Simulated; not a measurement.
# OsF5Cu, r2SCAN: a self-consistent calculation at fixed positions

Program: an electronic-structure code (development build), plane waves with its own PAW datasets. The cell is a known structure type with other elements put in, then strained and with its atoms displaced. It was generated, and needn't be a real material.

## Input

Lengths are in Å, energies in eV and positions fractional. Keys for the starting density, mixing and convergence are left out.

```yaml
crystal:
  lattice:
    - [5.4238, -0.024399, 7.7e-05]
    - [0.009554, 4.930552, -0.012847]
    - [-0.548772, -1.112954, 3.410732]
  atoms:
    - { symbol: Os, position: [0.998466, 0.999485, 0.001071] }
    - { symbol: F, position: [0.137629, 0.270914, 0.803245] }
    - { symbol: F, position: [0.867665, 0.735875, 0.211489] }
    - { symbol: F, position: [0.507969, 0.506983, 0.512841] }
    - { symbol: F, position: [0.692054, 0.139801, 0.881922] }
    - { symbol: F, position: [0.310739, 0.859739, 0.122105] }
    - { symbol: Cu, position: [0.502653, 0.497621, 0.989509] }
kpoints:
  mp_grid: { grid: [4, 4, 5], shift: [0.0, 0.0, 0.5] }
magnetization:
  spin_polarized: false
scf:
  occupations: { method: cold, width: 0.0539 }
  lower_state_search: "off"
hamiltonian:
  pseudopotentials: { kind: paw }
  xc: r2scan
basis:
  ecutwfc: 500
```

## Result

- Free energy: -22072.0658 eV per cell, -3153.1523 eV per atom (its zero depends on the PAW datasets)
- Energy extrapolated to zero smearing: -22072.0646 eV per cell
- Valence electrons: 70
- k-points at the start of the run: 42
- Spin: not polarised

Electrons near each atom are the smooth valence density's integral over a sphere (radii in Å: Os 1.40, F 0.96, Cu 1.40). The spheres may overlap, only waves up to 11 Å⁻¹ are summed, and the values aren't ionic charges.

| Atom | Electrons |
|---|---|
| Os 1 | 15.38 |
| F 2 | 6.75 |
| F 3 | 6.75 |
| F 4 | 6.81 |
| F 5 | 6.79 |
| F 6 | 6.77 |
| Cu 7 | 19.19 |

Long-wave Fourier components of the smooth valence density, as its integral over the cell times exp(-iG·r), in electrons:

| h k l | d, Å | Re | Im |
|---|---|---|---|
| 1 0 0 | 5.355 | -6.84 | 0.62 |
| 0 1 0 | 4.682 | -4.23 | 0.12 |
| 1 -1 0 | 3.619 | 28.6 | -0.30 |
| 1 1 0 | 3.438 | 27.2 | -0.14 |
| 0 0 1 | 3.408 | 30.8 | 1.15 |
| 0 1 -1 | 3.289 | -11.3 | 0.79 |
| 1 0 -1 | 3.107 | -1.67 | 1.37 |
| 1 1 -1 | 2.960 | 19.5 | -0.74 |
| 1 0 1 | 2.689 | -0.69 | -1.71 |
| 2 0 0 | 2.678 | 18.2 | -0.64 |
| 1 -1 1 | 2.668 | 2.26 | 1.35 |
| 0 1 1 | 2.418 | 16.4 | -2.37 |
| 2 -1 0 | 2.378 | -0.71 | 0.89 |
| 0 2 0 | 2.341 | 13.2 | 0.40 |

This state isn't known to be the ground state.
